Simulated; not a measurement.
# Ti3Ag, a composed functional: a self-consistent calculation at fixed positions

Program: an electronic-structure code (development build), plane waves with its own PAW datasets. The cell matches entry 1509562 of the Crystallography Open Database, at 1.011 times its volume per atom.

## Input

Lengths are in Å, energies in eV and positions fractional. Keys for the starting density, mixing and convergence are left out.

```yaml
crystal:
  lattice:
    - [4.20279791, 0.0, 0.0]
    - [0.0, 4.20279791, 0.0]
    - [0.0, 0.0, 3.96490368]
  atoms:
    - { symbol: Ti, position: [0.0, 0.5, 0.5], spin: 1.0 }
    - { symbol: Ti, position: [0.5, 0.0, 0.5], spin: -1.0 }
    - { symbol: Ag, position: [0.0, 0.0, 0.0] }
    - { symbol: Ti, position: [0.5, 0.5, 0.0], spin: 1.0 }
kpoints:
  mp_grid: { grid: [4, 4, 5], shift: [0, 0, 0] }
magnetization:
  spin_polarized: true
scf:
  occupations: { method: fermi_dirac }
hamiltonian:
  pseudopotentials: { kind: paw }
  xc:
    exchange: pbe
    correlation: pbe
    exx: { coeff: 0.28, omega: 0.318 }
basis:
  ecutwfc: 420
```

## Result

- Free energy: -15090.7379 eV per cell, -3772.6845 eV per atom (its zero depends on the PAW datasets)
- Energy extrapolated to zero smearing: -15090.6939 eV per cell
- Valence electrons: 55
- k-points at the start of the run: 27
- Spin: collinear
- Total spin moment of the cell: about -0.7 μB

Electrons near each atom are the smooth valence density's integral over a sphere (radii in Å: Ti 1.40, Ag 1.40). The spheres may overlap, only waves up to 11 Å⁻¹ are summed, and the values aren't ionic charges. The spin moments are the program's own, from other spheres that don't overlap.

| Atom | Electrons | Spin moment, μB |
|---|---|---|
| Ti 1 | 10.76 | 0.61 |
| Ti 2 | 10.82 | -1.31 |
| Ag 3 | 18.36 | -0.02 |
| Ti 4 | 10.79 | 0.21 |

Long-wave Fourier components of the smooth valence density, as its integral over the cell times exp(-iG·r), in electrons:

| h k l | d, Å | Re | Im |
|---|---|---|---|
| 0 1 0 | 4.203 | 6.24 | 0.00 |
| 1 0 0 | 4.203 | 6.20 | 0.00 |
| 0 0 1 | 3.965 | 6.10 | 0.00 |
| 1 1 0 | 2.972 | 5.44 | 0.00 |
| 1 -1 0 | 2.972 | 5.44 | 0.00 |
| 0 1 1 | 2.884 | 5.32 | 0.00 |
| 0 1 -1 | 2.884 | 5.32 | 0.00 |
| 1 0 1 | 2.884 | 5.41 | 0.00 |
| 1 0 -1 | 2.884 | 5.41 | 0.00 |
| 1 1 1 | 2.378 | 27.6 | 0.00 |
| 1 1 -1 | 2.378 | 27.6 | 0.00 |
| 1 -1 1 | 2.378 | 27.6 | 0.00 |
| 1 -1 -1 | 2.378 | 27.6 | 0.00 |
| 0 2 0 | 2.101 | 24.1 | 0.00 |

A later search on this cell and these settings reached a state 26 meV per atom lower, so the state above isn't the ground state.
